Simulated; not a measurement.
# O3AgN, r2SCAN with spin-orbit coupling: a self-consistent calculation at fixed positions

Program: an electronic-structure code (development build), plane waves with its own PAW datasets. The cell is strained, with displaced atoms. It was generated, and needn't be a real material.

## Input

Lengths are in Å, energies in eV and positions fractional. Keys for the starting density, mixing and convergence are left out.

```yaml
crystal:
  lattice:
    - [2.620779, 1.500969, 2.875765]
    - [-2.637568, 1.517489, 2.882422]
    - [0.005912, -3.063827, 2.903146]
  atoms:
    - { symbol: O, position: [0.55961, 0.155273, 0.572053] }
    - { symbol: O, position: [0.564673, 0.549716, 0.14944] }
    - { symbol: O, position: [0.151856, 0.554357, 0.562297] }
    - { symbol: Ag, position: [0.010071, 0.990554, 0.005491] }
    - { symbol: "N", position: [0.428561, 0.423516, 0.422439] }
kpoints:
  mp_grid: { grid: [5, 5, 5], shift: [0.0, 0.5, 0.5] }
magnetization:
  noncollinear: true
  spin_orbit: true
scf:
  occupations: { method: fermi_dirac }
hamiltonian:
  pseudopotentials: { kind: paw_fr }
  xc: r2scan
basis:
  ecutwfc: 500
```

## Result

- Free energy: -9680.1185 eV per cell, -1936.0237 eV per atom (its zero depends on the PAW datasets)
- Energy extrapolated to zero smearing: -9680.1185 eV per cell
- Valence electrons: 42
- k-points at the start of the run: 63
- Spin: spinor wavefunctions, with every site's spin moment under 0.01 μB

Electrons near each atom are the smooth valence density's integral over a sphere (radii in Å: O 0.95, Ag 1.40, N 1.02). The spheres may overlap, only waves up to 11 Å⁻¹ are summed, and the values aren't ionic charges.

| Atom | Electrons |
|---|---|
| O 1 | 5.99 |
| O 2 | 6.02 |
| O 3 | 5.99 |
| Ag 4 | 17.69 |
| N 5 | 6.85 |

Long-wave Fourier components of the smooth valence density, as its integral over the cell times exp(-iG·r), in electrons:

| h k l | d, Å | Re | Im |
|---|---|---|---|
| 0 0 1 | 4.061 | 5.50 | -2.09 |
| 0 1 0 | 4.037 | 4.97 | -1.69 |
| 1 0 0 | 4.013 | 5.23 | -2.74 |
| 1 0 1 | 3.148 | 15.9 | 6.61 |
| 0 1 1 | 3.147 | 16.1 | 8.54 |
| 1 1 0 | 3.128 | 16.0 | 8.14 |
| 1 1 1 | 2.887 | 10.1 | -16.1 |
| 0 1 -1 | 2.645 | 11.2 | 0.91 |
| 1 0 -1 | 2.630 | 11.0 | -0.01 |
| 1 -1 0 | 2.629 | 11.2 | -1.82 |
| 1 -1 1 | 2.212 | 14.6 | -7.71 |
| 1 1 -1 | 2.205 | 15.3 | -5.17 |
| 1 -1 -1 | 2.203 | 15.0 | 4.90 |
| 0 0 2 | 2.031 | 12.9 | -6.53 |

This state isn't known to be the ground state.
